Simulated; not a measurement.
# SnMnF6S, r2SCAN: a self-consistent calculation at fixed positions

Program: an electronic-structure code (development build), plane waves with its own PAW datasets. The cell is a crystal's, with a point defect. It was generated, and needn't be a real material.

## Input

Lengths are in Å, energies in eV and positions fractional. Keys for the starting density, mixing and convergence are left out.

```yaml
crystal:
  lattice:
    - [2.890435, 4.940371, -0.127815]
    - [-2.863848, 4.925021, -0.030633]
    - [-0.093506, -3.368142, 5.1696]
  atoms:
    - { symbol: Sn, position: [0.001442, 0.012991, 0.966674] }
    - { symbol: Mn, position: [0.49829, 0.48739, 0.463534] }
    - { symbol: F, position: [0.415438, 0.824372, 0.239715] }
    - { symbol: F, position: [0.04178, 0.402415, 0.262272] }
    - { symbol: F, position: [0.823026, 0.052054, 0.250466] }
    - { symbol: F, position: [0.570863, 0.210713, 0.767367] }
    - { symbol: F, position: [0.979012, 0.570228, 0.732704] }
    - { symbol: F, position: [0.225471, 0.992802, 0.794436] }
    - { symbol: S, position: [0.700859, 0.62076, 0.071473] }
kpoints:
  mp_grid: { grid: [4, 4, 4], shift: [0.5, 0.5, 0.5] }
magnetization:
  spin_polarized: false
scf:
  occupations: { method: fermi_dirac }
  lower_state_search: "off"
hamiltonian:
  pseudopotentials: { kind: paw }
  xc: r2scan
total_charge: 1
basis:
  ecutwfc: 500
```

## Result

- Free energy: -15701.2958 eV per cell, -1744.5884 eV per atom (its zero depends on the PAW datasets)
- Energy extrapolated to zero smearing: -15701.1906 eV per cell
- Valence electrons: 76
- k-points at the start of the run: 32
- Spin: not polarised

Electrons near each atom are the smooth valence density's integral over a sphere (radii in Å: Sn 1.40, Mn 1.40, F 0.96, S 1.32). The spheres may overlap, only waves up to 11 Å⁻¹ are summed, and the values aren't ionic charges.

| Atom | Electrons |
|---|---|
| Sn 1 | 12.00 |
| Mn 2 | 13.34 |
| F 3 | 6.64 |
| F 4 | 6.68 |
| F 5 | 6.60 |
| F 6 | 6.63 |
| F 7 | 6.59 |
| F 8 | 6.66 |
| S 9 | 5.01 |

Long-wave Fourier components of the smooth valence density, as its integral over the cell times exp(-iG·r), in electrons:

| h k l | d, Å | Re | Im |
|---|---|---|---|
| 0 0 1 | 5.113 | 3.76 | -2.44 |
| 1 1 -1 | 4.738 | 5.45 | -4.09 |
| 0 1 0 | 4.736 | 1.16 | -2.38 |
| 1 0 0 | 4.674 | 1.91 | 1.87 |
| 1 0 -1 | 4.264 | 13.5 | -1.70 |
| 0 1 -1 | 4.140 | 17.6 | -1.81 |
| 1 1 0 | 4.089 | 15.4 | -4.87 |
| 1 1 -2 | 3.074 | 20.1 | -10.0 |
| 0 1 1 | 3.052 | 22.4 | 4.53 |
| 1 0 1 | 2.974 | 19.2 | 3.33 |
| 1 -1 0 | 2.876 | 5.40 | -1.46 |
| 2 1 -1 | 2.860 | 4.41 | -0.40 |
| 1 2 -1 | 2.848 | 6.23 | -1.28 |
| 1 0 -2 | 2.665 | -9.88 | 2.90 |

This state isn't known to be the ground state.
